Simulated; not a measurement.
# Mn2SbS4Br2, LDA +U: a self-consistent calculation at fixed positions

Program: an electronic-structure code (development build), plane waves with its own PAW datasets. The cell is a crystal's, with a point defect. It was generated, and needn't be a real material.

## Input

Lengths are in Å, energies in eV and positions fractional. Keys for the starting density, mixing and convergence are left out.

```yaml
crystal:
  lattice:
    - [-0.008164, 3.889983, 0.009424]
    - [6.350448, -1.958421, -0.015739]
    - [0.184277, -0.023808, -9.583045]
  atoms:
    - { symbol: Mn, position: [0.930465, 0.990548, 0.502949], spin: 4.5 }
    - { symbol: Sb, position: [0.754767, 0.457828, 0.213053], spin: 0.0 }
    - { symbol: S, position: [0.001639, 0.860622, 0.767805], spin: 0.0 }
    - { symbol: S, position: [0.993931, 0.203317, 0.222502], spin: 0.0 }
    - { symbol: Br, position: [0.353357, 0.74545, 0.446], spin: 0.0 }
    - { symbol: Br, position: [0.636847, 0.305051, 0.587936], spin: 0.0 }
    - { symbol: S, position: [0.431492, 0.736271, 0.030217], spin: 0.0 }
    - { symbol: S, position: [0.589409, 0.285274, 0.945935], spin: 0.0 }
    - { symbol: Mn, position: [0.025859, 0.030633, 0.012373], spin: 4.5 }
kpoints:
  mp_grid: { grid: [5, 3, 2], shift: [0.5, 0.0, 0.5] }
magnetization:
  spin_polarized: true
scf:
  occupations: { method: fermi_dirac }
hamiltonian:
  pseudopotentials: { kind: paw }
  xc: lda
  hubbard:
    projectors: all-electron-ortho-atomic
    sites:
      - { species: Mn, l: d, u_eff: 3.12 }
      - { species: S, l: p, u_eff: 0.0 }
    v: [{ species: [Mn, S], l: [d, p], v: 0.52, r_cut: 2.833 }]
basis:
  ecutwfc: 420
```

## Result

- Free energy: -22880.8386 eV per cell, -2542.3154 eV per atom (its zero depends on the PAW datasets)
- Energy extrapolated to zero smearing: -22880.7686 eV per cell
- Valence electrons: 83
- k-points at the start of the run: 15
- Spin: collinear
- Total spin moment of the cell: about 7.0 μB

Electrons near each atom are the smooth valence density's integral over a sphere (radii in Å: Mn 1.40, Sb 1.40, S 1.32, Br 1.40). The spheres may overlap, only waves up to 11 Å⁻¹ are summed, and the values aren't ionic charges. The spin moments are the program's own, from other spheres that don't overlap.

| Atom | Electrons | Spin moment, μB |
|---|---|---|
| Mn 1 | 13.79 | 4.27 |
| Sb 2 | 13.08 | 0.01 |
| S 3 | 4.90 | -0.74 |
| S 4 | 5.52 | -0.04 |
| Br 5 | 6.10 | 0.01 |
| Br 6 | 5.95 | -0.05 |
| S 7 | 5.01 | -0.39 |
| S 8 | 5.05 | -0.26 |
| Mn 9 | 14.04 | 3.81 |

Long-wave Fourier components of the smooth valence density, as its integral over the cell times exp(-iG·r), in electrons:

| h k l | d, Å | Re | Im |
|---|---|---|---|
| 0 0 1 | 9.583 | 3.89 | -12.2 |
| 0 1 0 | 6.345 | 15.1 | -5.68 |
| 0 1 1 | 5.342 | -6.40 | 6.34 |
| 0 1 -1 | 5.240 | 2.34 | -15.7 |
| 0 0 2 | 4.791 | 19.7 | -8.40 |
| 0 1 2 | 3.863 | 21.2 | 6.75 |
| 0 1 -2 | 3.786 | 32.6 | 0.23 |
| 1 -1 0 | 3.723 | 14.8 | -5.35 |
| 1 0 0 | 3.715 | 17.7 | 13.5 |
| 1 -1 -1 | 3.483 | 2.29 | -8.13 |
| 1 0 1 | 3.465 | 6.85 | -5.30 |
| 1 0 -1 | 3.462 | -5.77 | -1.80 |
| 1 -1 1 | 3.458 | 2.86 | -1.81 |
| 0 0 3 | 3.194 | -6.06 | 6.33 |

This state isn't known to be the ground state.
